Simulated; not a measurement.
# BaB2O5Cr, PBE +U: a self-consistent calculation at fixed positions

Program: an electronic-structure code (development build), plane waves with its own PAW datasets. The cell is a known structure type with other elements put in, at an estimated volume. It was generated, and needn't be a real material.

## Input

Lengths are in Å, energies in eV and positions fractional. Keys for the starting density, mixing and convergence are left out.

```yaml
crystal:
  lattice:
    - [3.195681, 4.516333, 0.0]
    - [3.195681, -4.516333, 0.0]
    - [0.418597, 0.0, -3.891211]
  atoms:
    - { symbol: Ba, position: [0.0, 0.0, 0.0] }
    - { symbol: B, position: [0.4879, 0.8705, 0.6] }
    - { symbol: B, position: [0.1295, 0.5121, 0.4] }
    - { symbol: O, position: [0.238, 0.762, 0.5] }
    - { symbol: O, position: [0.5411, 0.0853, 0.757] }
    - { symbol: O, position: [0.9147, 0.4589, 0.243] }
    - { symbol: O, position: [0.6666, 0.7608, 0.535] }
    - { symbol: O, position: [0.2392, 0.3334, 0.465] }
    - { symbol: Cr, position: [0.5898, 0.4102, 0.5], spin: 3.0 }
kpoints:
  mp_grid: { grid: [4, 4, 5], shift: [0.0, 0.0, 0.5] }
magnetization:
  spin_polarized: true
scf:
  occupations: { method: fermi_dirac }
hamiltonian:
  pseudopotentials: { kind: paw }
  xc: pbe
  hubbard:
    sites: [{ species: Cr, l: d, u_eff: 5.0 }]
    projectors: all-electron-ortho-atomic
basis:
  ecutwfc: 420
```

## Result

- Free energy: -12482.9017 eV per cell, -1386.9891 eV per atom (its zero depends on the PAW datasets)
- Energy extrapolated to zero smearing: -12482.9017 eV per cell
- Valence electrons: 60
- k-points at the start of the run: 27
- Spin: collinear
- Total spin moment of the cell: about 4.0 μB

Electrons near each atom are the smooth valence density's integral over a sphere (radii in Å: Ba 1.40, B 1.15, O 0.95, Cr 1.40). The spheres may overlap, only waves up to 11 Å⁻¹ are summed, and the values aren't ionic charges. The spin moments are the program's own, from other spheres that don't overlap.

| Atom | Electrons | Spin moment, μB |
|---|---|---|
| Ba 1 | 7.39 | 0.00 |
| B 2 | 5.66 | 0.01 |
| B 3 | 5.66 | 0.01 |
| O 4 | 6.03 | 0.00 |
| O 5 | 5.95 | 0.01 |
| O 6 | 5.95 | 0.01 |
| O 7 | 5.99 | -0.01 |
| O 8 | 5.99 | -0.01 |
| Cr 9 | 14.20 | 2.82 |

Eigenvalues of the Hubbard occupation matrices (spin up; spin down):

- Cr 9 3d: 0.24 0.95 0.98 0.98 0.99; 0.04 0.06 0.06 0.07 0.18

Long-wave Fourier components of the smooth valence density, as its integral over the cell times exp(-iG·r), in electrons:

| h k l | d, Å | Re | Im |
|---|---|---|---|
| 0 1 0 | 5.197 | -6.60 | -2.75 |
| 1 0 0 | 5.197 | -6.60 | 2.75 |
| 1 -1 0 | 4.516 | 1.28 | -5.54 |
| 0 0 1 | 3.891 | -23.1 | 0.00 |
| 0 1 1 | 3.255 | 13.0 | 9.53 |
| 1 0 1 | 3.255 | 13.0 | -9.53 |
| 1 1 0 | 3.177 | 1.48 | 0.00 |
| 0 1 -1 | 2.992 | 14.4 | -11.1 |
| 1 0 -1 | 2.992 | 14.4 | 11.1 |
| 1 -1 1 | 2.948 | -2.58 | 2.72 |
| 1 -1 -1 | 2.948 | -2.58 | 2.72 |
| 1 -2 0 | 2.721 | 3.77 | 8.71 |
| 2 -1 0 | 2.721 | 3.77 | 8.71 |
| 1 1 1 | 2.601 | -6.48 | 0.00 |

This state isn't known to be the ground state.
